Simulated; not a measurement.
# TbLu, PBE with spin-orbit coupling: a self-consistent calculation at fixed positions

Program: an electronic-structure code (development build), plane waves with its own PAW datasets. The cell is a known structure type with other elements put in, at an estimated volume. It was generated, and needn't be a real material.

## Input

Lengths are in Å, energies in eV and positions fractional. Keys for the starting density, mixing and convergence are left out.

```yaml
crystal:
  lattice:
    - [0.0, 2.86323, 2.86323]
    - [2.86323, 0.0, 2.86323]
    - [2.86323, 2.86323, 0.0]
  atoms:
    - { symbol: Tb, position: [0.0, 0.0, 0.0], spin: 6, spin_axis: [-0.61225, -0.20479, -0.76368] }
    - { symbol: Lu, position: [0.5, 0.5, 0.5] }
kpoints:
  mp_grid: { grid: [5, 5, 5], shift: [0.0, 0.0, 0.0] }
magnetization:
  noncollinear: true
  spin_orbit: true
scf:
  occupations: { method: fermi_dirac }
hamiltonian:
  pseudopotentials: { kind: paw_fr }
  xc: pbe
basis:
  ecutwfc: 420
```

## Result

- Free energy: -24702.1371 eV per cell, -12351.0686 eV per atom (its zero depends on the PAW datasets)
- Energy extrapolated to zero smearing: -24702.0132 eV per cell
- Valence electrons: 44
- k-points at the start of the run: 63
- Spin: spinor wavefunctions
- Total spin moment of the cell: about (-3.5, -3.5, -3.5) μB

Electrons near each atom are the smooth valence density's integral over a sphere (radii in Å: Tb 1.40, Lu 1.40). The spheres may overlap, only waves up to 11 Å⁻¹ are summed, and the values aren't ionic charges. The spin moments are the program's own, under a smooth weight round each atom that overlaps its neighbours', so an atom can show some of a neighbour's spin and they needn't add up to the total.

| Atom | Electrons | Spin moment (x, y, z), μB |
|---|---|---|
| Tb 1 | 17.16 | -3.27, -3.22, -3.29 |
| Lu 2 | 23.25 | -0.04, -0.04, -0.04 |

Long-wave Fourier components of the smooth valence density, as its integral over the cell times exp(-iG·r), in electrons:

| h k l | d, Å | Re | Im |
|---|---|---|---|
| 0 0 1 | 3.306 | -5.74 | 0.00 |
| 0 1 0 | 3.306 | -5.74 | 0.00 |
| 1 0 0 | 3.306 | -5.74 | 0.00 |
| 1 1 1 | 3.306 | -5.73 | 0.00 |
| 0 1 1 | 2.863 | 27.7 | 0.00 |
| 1 0 1 | 2.863 | 27.7 | 0.00 |
| 1 1 0 | 2.863 | 27.7 | 0.00 |
| 0 1 -1 | 2.025 | 20.5 | 0.00 |
| 1 0 -1 | 2.025 | 20.5 | 0.00 |
| 1 1 2 | 2.025 | 20.5 | 0.00 |
| 1 2 1 | 2.025 | 20.5 | 0.00 |
| 1 -1 0 | 2.025 | 20.5 | 0.00 |
| 2 1 1 | 2.025 | 20.5 | 0.00 |
| 0 1 2 | 1.727 | -4.50 | 0.00 |

This state isn't known to be the ground state. An open f shell has many self-consistent states, and a run often ends in a higher one.
